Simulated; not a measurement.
# Tl2Pd6Rb4, PBE: a self-consistent calculation at fixed positions

Program: an electronic-structure code (development build), plane waves with its own PAW datasets. The cell is a known structure type with other elements put in, then strained and with its atoms displaced. It was generated, and needn't be a real material.

## Input

Lengths are in Å, energies in eV and positions fractional. Keys for the starting density, mixing and convergence are left out.

```yaml
crystal:
  lattice:
    - [5.71859, -0.01716, 0.042654]
    - [-0.02044, 6.800625, -0.08894]
    - [0.068165, -0.119325, 9.147122]
  atoms:
    - { symbol: Tl, position: [0.260572, 0.475938, 0.584157] }
    - { symbol: Tl, position: [0.775798, 0.498444, 0.427851] }
    - { symbol: Pd, position: [0.305223, 0.201832, 0.765433] }
    - { symbol: Pd, position: [0.285688, 0.805147, 0.760201] }
    - { symbol: Pd, position: [0.720464, 0.831325, 0.207802] }
    - { symbol: Pd, position: [0.751314, 0.182382, 0.226488] }
    - { symbol: Pd, position: [0.030858, 0.971451, 0.971285] }
    - { symbol: Pd, position: [0.45916, 0.997345, 0.004088] }
    - { symbol: Rb, position: [0.261517, 0.000147, 0.379016] }
    - { symbol: Rb, position: [0.720845, 0.022408, 0.594405] }
    - { symbol: Rb, position: [0.21884, 0.524064, 0.123759] }
    - { symbol: Rb, position: [0.781575, 0.541105, 0.852477] }
kpoints:
  mp_grid: { grid: [3, 3, 2], shift: [0.0, 0.0, 0.5] }
magnetization:
  spin_polarized: false
scf:
  occupations: { method: fermi_dirac }
  lower_state_search: "off"
hamiltonian:
  pseudopotentials: { kind: paw }
  xc: pbe
basis:
  ecutwfc: 420
```

## Result

- Free energy: -77793.2310 eV per cell, -6482.7692 eV per atom (its zero depends on the PAW datasets)
- Energy extrapolated to zero smearing: -77793.0973 eV per cell
- Valence electrons: 170
- k-points at the start of the run: 9
- Spin: not polarised

Electrons near each atom are the smooth valence density's integral over a sphere (radii in Å: Tl 1.40, Pd 1.40, Rb 1.40). The spheres may overlap, only waves up to 11 Å⁻¹ are summed, and the values aren't ionic charges.

| Atom | Electrons |
|---|---|
| Tl 1 | 11.37 |
| Tl 2 | 11.26 |
| Pd 3 | 17.23 |
| Pd 4 | 17.21 |
| Pd 5 | 17.25 |
| Pd 6 | 17.23 |
| Pd 7 | 17.15 |
| Pd 8 | 17.19 |
| Rb 9 | 7.49 |
| Rb 10 | 7.50 |
| Rb 11 | 7.46 |
| Rb 12 | 7.47 |

Long-wave Fourier components of the smooth valence density, as its integral over the cell times exp(-iG·r), in electrons:

| h k l | d, Å | Re | Im |
|---|---|---|---|
| 0 0 1 | 9.144 | 20.7 | 3.87 |
| 0 1 0 | 6.799 | 36.0 | 2.50 |
| 1 0 0 | 5.718 | -9.56 | -6.25 |
| 0 1 -1 | 5.525 | 34.5 | 11.7 |
| 0 1 1 | 5.389 | 33.0 | 4.44 |
| 1 0 1 | 4.881 | 51.5 | -8.59 |
| 1 0 -1 | 4.816 | -50.1 | -0.36 |
| 0 0 2 | 4.572 | -16.0 | -3.22 |
| 1 -1 0 | 4.388 | -9.05 | -4.65 |
| 1 1 0 | 4.364 | -8.00 | -0.11 |
| 1 -1 1 | 4.001 | 19.3 | -0.99 |
| 1 1 -1 | 3.947 | -10.5 | -1.16 |
| 1 1 1 | 3.930 | 8.20 | -2.36 |
| 1 -1 -1 | 3.914 | -17.7 | -10.1 |

This state isn't known to be the ground state.
